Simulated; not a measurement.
# O8Cr2W2, r2SCAN: a self-consistent calculation at fixed positions

Program: an electronic-structure code (development build), plane waves with its own PAW datasets. The cell is a known structure type with other elements put in, at an estimated volume. It was generated, and needn't be a real material.

## Input

Lengths are in Å, energies in eV and positions fractional. Keys for the starting density, mixing and convergence are left out.

```yaml
crystal:
  lattice:
    - [4.751154, 2.895478, 0.0]
    - [4.751154, -2.895478, 0.0]
    - [0.162799, 0.0, -4.685256]
  atoms:
    - { symbol: O, position: [0.1249, 0.1249, 0.218] }
    - { symbol: O, position: [0.8751, 0.8751, 0.782] }
    - { symbol: Cr, position: [0.253, 0.253, 0.495] }
    - { symbol: Cr, position: [0.747, 0.747, 0.505] }
    - { symbol: O, position: [0.3786, 0.918, 0.7067] }
    - { symbol: O, position: [0.082, 0.6214, 0.2933] }
    - { symbol: O, position: [0.6214, 0.082, 0.2933] }
    - { symbol: O, position: [0.918, 0.3786, 0.7067] }
    - { symbol: O, position: [0.4104, 0.4104, 0.755] }
    - { symbol: O, position: [0.5896, 0.5896, 0.245] }
    - { symbol: W, position: [0.7737, 0.2263, 0.0] }
    - { symbol: W, position: [0.2263, 0.7737, 0.0] }
kpoints:
  mp_grid: { grid: [4, 4, 4], shift: [0.0, 0.0, 0.5] }
magnetization:
  spin_polarized: false
scf:
  occupations: { method: fermi_dirac }
  lower_state_search: "off"
hamiltonian:
  pseudopotentials: { kind: paw }
  xc: r2scan
basis:
  ecutwfc: 500
```

## Result

- Free energy: -32111.0054 eV per cell, -2675.9171 eV per atom (its zero depends on the PAW datasets)
- Energy extrapolated to zero smearing: -32110.8359 eV per cell
- Valence electrons: 104
- k-points at the start of the run: 20
- Spin: not polarised

Electrons near each atom are the smooth valence density's integral over a sphere (radii in Å: O 0.95, Cr 1.40, W 1.40). The spheres may overlap, only waves up to 11 Å⁻¹ are summed, and the values aren't ionic charges.

| Atom | Electrons |
|---|---|
| O 1 | 5.80 |
| O 2 | 5.80 |
| Cr 3 | 14.40 |
| Cr 4 | 14.40 |
| O 5 | 5.79 |
| O 6 | 5.79 |
| O 7 | 5.79 |
| O 8 | 5.79 |
| O 9 | 5.70 |
| O 10 | 5.70 |
| W 11 | 12.84 |
| W 12 | 12.84 |

Long-wave Fourier components of the smooth valence density, as its integral over the cell times exp(-iG·r), in electrons:

| h k l | d, Å | Re | Im |
|---|---|---|---|
| 0 1 0 | 4.944 | 2.81 | 0.00 |
| 1 0 0 | 4.944 | 2.81 | 0.00 |
| 1 1 0 | 4.748 | -3.89 | 0.00 |
| 0 0 1 | 4.685 | -5.69 | 0.00 |
| 0 1 1 | 3.432 | 3.37 | 0.00 |
| 1 0 1 | 3.432 | 3.37 | 0.00 |
| 1 1 1 | 3.394 | 37.1 | 0.00 |
| 0 1 -1 | 3.371 | 3.84 | 0.00 |
| 1 0 -1 | 3.371 | 3.84 | 0.00 |
| 1 1 -1 | 3.279 | 36.9 | 0.00 |
| 1 -1 0 | 2.896 | 5.53 | 0.00 |
| 1 2 0 | 2.778 | -3.95 | 0.00 |
| 2 1 0 | 2.778 | -3.95 | 0.00 |
| 0 2 0 | 2.472 | -19.1 | 0.00 |

This state isn't known to be the ground state.
